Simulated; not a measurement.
# Pd4O8Ag8, LDA: a self-consistent calculation at fixed positions

Program: an electronic-structure code (development build), plane waves with its own PAW datasets. The cell is a slab in vacuum. It was generated, and needn't be a real material.

## Input

Lengths are in Å, energies in eV and positions fractional. Keys for the starting density, mixing and convergence are left out.

```yaml
crystal:
  lattice:
    - [3.093755, 0.0, 0.0]
    - [0.10066, 4.538138, 0.0]
    - [0.0, 0.0, 34.34871294]
  atoms:
    - { symbol: Pd, position: [0.162245, 0.189548, 0.28256623] }
    - { symbol: Pd, position: [0.677266, 0.698071, 0.432089] }
    - { symbol: Pd, position: [0.294023, 0.12245, 0.56690281] }
    - { symbol: Pd, position: [0.666017, 0.566735, 0.71537691] }
    - { symbol: O, position: [0.795369, 0.185511, 0.33025217] }
    - { symbol: O, position: [0.24613, 0.665851, 0.46859281] }
    - { symbol: O, position: [0.618462, 0.107469, 0.61118793] }
    - { symbol: O, position: [0.144493, 0.580025, 0.75026265] }
    - { symbol: O, position: [0.68957, 0.28366, 0.24926085] }
    - { symbol: O, position: [0.160966, 0.711077, 0.39607365] }
    - { symbol: O, position: [0.663464, 0.141557, 0.53344933] }
    - { symbol: O, position: [0.144712, 0.605188, 0.68347437] }
    - { symbol: Ag, position: [0.760554, 0.668329, 0.33217657] }
    - { symbol: Ag, position: [0.15166, 0.17246, 0.47244713] }
    - { symbol: Ag, position: [0.562107, 0.630701, 0.60959837] }
    - { symbol: Ag, position: [0.112243, 0.042757, 0.75417308] }
    - { symbol: Ag, position: [0.703859, 0.669952, 0.24582692] }
    - { symbol: Ag, position: [0.196583, 0.179347, 0.38941736] }
    - { symbol: Ag, position: [0.616356, 0.667074, 0.53665789] }
    - { symbol: Ag, position: [0.194774, 0.104047, 0.67179918] }
kpoints:
  mp_grid: { grid: [6, 4, 1], shift: [0.0, 0.5, 0.0] }
magnetization:
  spin_polarized: false
scf:
  occupations: { method: fermi_dirac }
hamiltonian:
  pseudopotentials: { kind: paw }
  xc: lda
basis:
  ecutwfc: 420
```

## Result

- Free energy: -91461.2606 eV per cell, -4573.0630 eV per atom (its zero depends on the PAW datasets)
- Energy extrapolated to zero smearing: -91461.2037 eV per cell
- Valence electrons: 272
- k-points at the start of the run: 12
- Spin: not polarised

Electrons near each atom are the smooth valence density's integral over a sphere (radii in Å: Pd 1.40, O 0.95, Ag 1.40). The spheres may overlap, only waves up to 11 Å⁻¹ are summed, and the values aren't ionic charges.

| Atom | Electrons |
|---|---|
| Pd 1 | 17.60 |
| Pd 2 | 17.92 |
| Pd 3 | 18.62 |
| Pd 4 | 18.13 |
| O 5 | 5.51 |
| O 6 | 5.63 |
| O 7 | 5.61 |
| O 8 | 5.64 |
| O 9 | 5.78 |
| O 10 | 5.62 |
| O 11 | 5.88 |
| O 12 | 5.68 |
| Ag 13 | 17.95 |
| Ag 14 | 17.97 |
| Ag 15 | 18.08 |
| Ag 16 | 17.98 |
| Ag 17 | 18.49 |
| Ag 18 | 18.00 |
| Ag 19 | 18.17 |
| Ag 20 | 17.96 |

Long-wave Fourier components of the smooth valence density, as its integral over the cell times exp(-iG·r), in electrons:

| h k l | d, Å | Re | Im |
|---|---|---|---|
| 0 0 1 | 34.349 | -150 | 1.57 |
| 0 0 2 | 17.174 | -30.4 | -1.35 |
| 0 0 3 | 11.450 | 38.7 | -0.02 |
| 0 0 4 | 8.587 | 35.8 | -0.56 |
| 0 0 5 | 6.870 | -15.5 | 4.50 |
| 0 0 6 | 5.725 | -45.5 | -7.58 |
| 0 0 7 | 4.907 | 29.6 | 4.24 |
| 0 1 0 | 4.538 | 1.40 | 4.85 |
| 0 1 1 | 4.499 | -4.92 | 7.00 |
| 0 1 -1 | 4.499 | -3.16 | -11.9 |
| 0 1 2 | 4.388 | 9.80 | 2.09 |
| 0 1 -2 | 4.388 | 5.91 | 0.31 |
| 0 0 8 | 4.294 | 8.70 | 3.88 |
| 0 1 3 | 4.219 | -2.30 | -8.54 |

This state isn't known to be the ground state.
